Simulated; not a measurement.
# Cs2I2H2Ga2, PBE: a self-consistent calculation at fixed positions

Program: an electronic-structure code (development build), plane waves with its own PAW datasets. The cell is a known structure type with other elements put in, at an estimated volume. It was generated, and needn't be a real material.

## Input

Lengths are in Å, energies in eV and positions fractional. Keys for the starting density, mixing and convergence are left out.

```yaml
crystal:
  lattice:
    - [4.56981, 0.0, 0.0]
    - [2.284905, -7.40707, 0.0]
    - [0.0, 0.0, -7.225142]
  atoms:
    - { symbol: Cs, position: [0.39647, 0.20706, 0.25] }
    - { symbol: Cs, position: [0.60353, 0.79294, 0.75] }
    - { symbol: I, position: [0.29755, 0.4049, 0.75] }
    - { symbol: I, position: [0.70245, 0.5951, 0.25] }
    - { symbol: H, position: [0.88317, 0.23366, 0.75] }
    - { symbol: H, position: [0.11683, 0.76634, 0.25] }
    - { symbol: Ga, position: [0.0, 0.0, 0.5] }
    - { symbol: Ga, position: [0.0, 0.0, 0.0] }
kpoints:
  mp_grid: { grid: [4, 3, 3], shift: [0.0, 0.0, 0.0] }
magnetization:
  spin_polarized: false
scf:
  occupations: { method: fermi_dirac }
  lower_state_search: "off"
hamiltonian:
  pseudopotentials: { kind: paw }
  xc: pbe
basis:
  ecutwfc: 420
```

## Result

- Free energy: -33963.0113 eV per cell, -4245.3764 eV per atom (its zero depends on the PAW datasets)
- Energy extrapolated to zero smearing: -33962.9166 eV per cell
- Valence electrons: 80
- k-points at the start of the run: 14
- Spin: not polarised

Electrons near each atom are the smooth valence density's integral over a sphere (radii in Å: Cs 1.40, I 1.40, H 0.66, Ga 1.40). The spheres may overlap, only waves up to 11 Å⁻¹ are summed, and the values aren't ionic charges.

| Atom | Electrons |
|---|---|
| Cs 1 | 6.72 |
| Cs 2 | 6.72 |
| I 3 | 15.08 |
| I 4 | 15.08 |
| H 5 | 0.50 |
| H 6 | 0.50 |
| Ga 7 | 11.62 |
| Ga 8 | 11.62 |

Long-wave Fourier components of the smooth valence density, as its integral over the cell times exp(-iG·r), in electrons:

| h k l | d, Å | Re | Im |
|---|---|---|---|
| 0 1 0 | 7.407 | 2.38 | 0.00 |
| 0 1 1 | 5.172 | 6.27 | 0.00 |
| 0 1 -1 | 5.172 | -6.27 | 0.00 |
| 1 0 0 | 4.367 | 6.84 | 0.00 |
| 1 1 0 | 4.367 | 6.84 | 0.00 |
| 1 0 1 | 3.737 | 16.7 | 0.00 |
| 1 0 -1 | 3.737 | -16.7 | 0.00 |
| 1 1 1 | 3.737 | -16.7 | 0.00 |
| 1 1 -1 | 3.737 | 16.7 | 0.00 |
| 0 2 0 | 3.704 | 20.0 | 0.00 |
| 0 0 2 | 3.613 | -13.5 | 0.00 |
| 1 2 0 | 3.354 | 38.4 | 0.00 |
| 1 -1 0 | 3.354 | 38.4 | 0.00 |
| 0 2 1 | 3.296 | -23.6 | 0.00 |

This state isn't known to be the ground state.
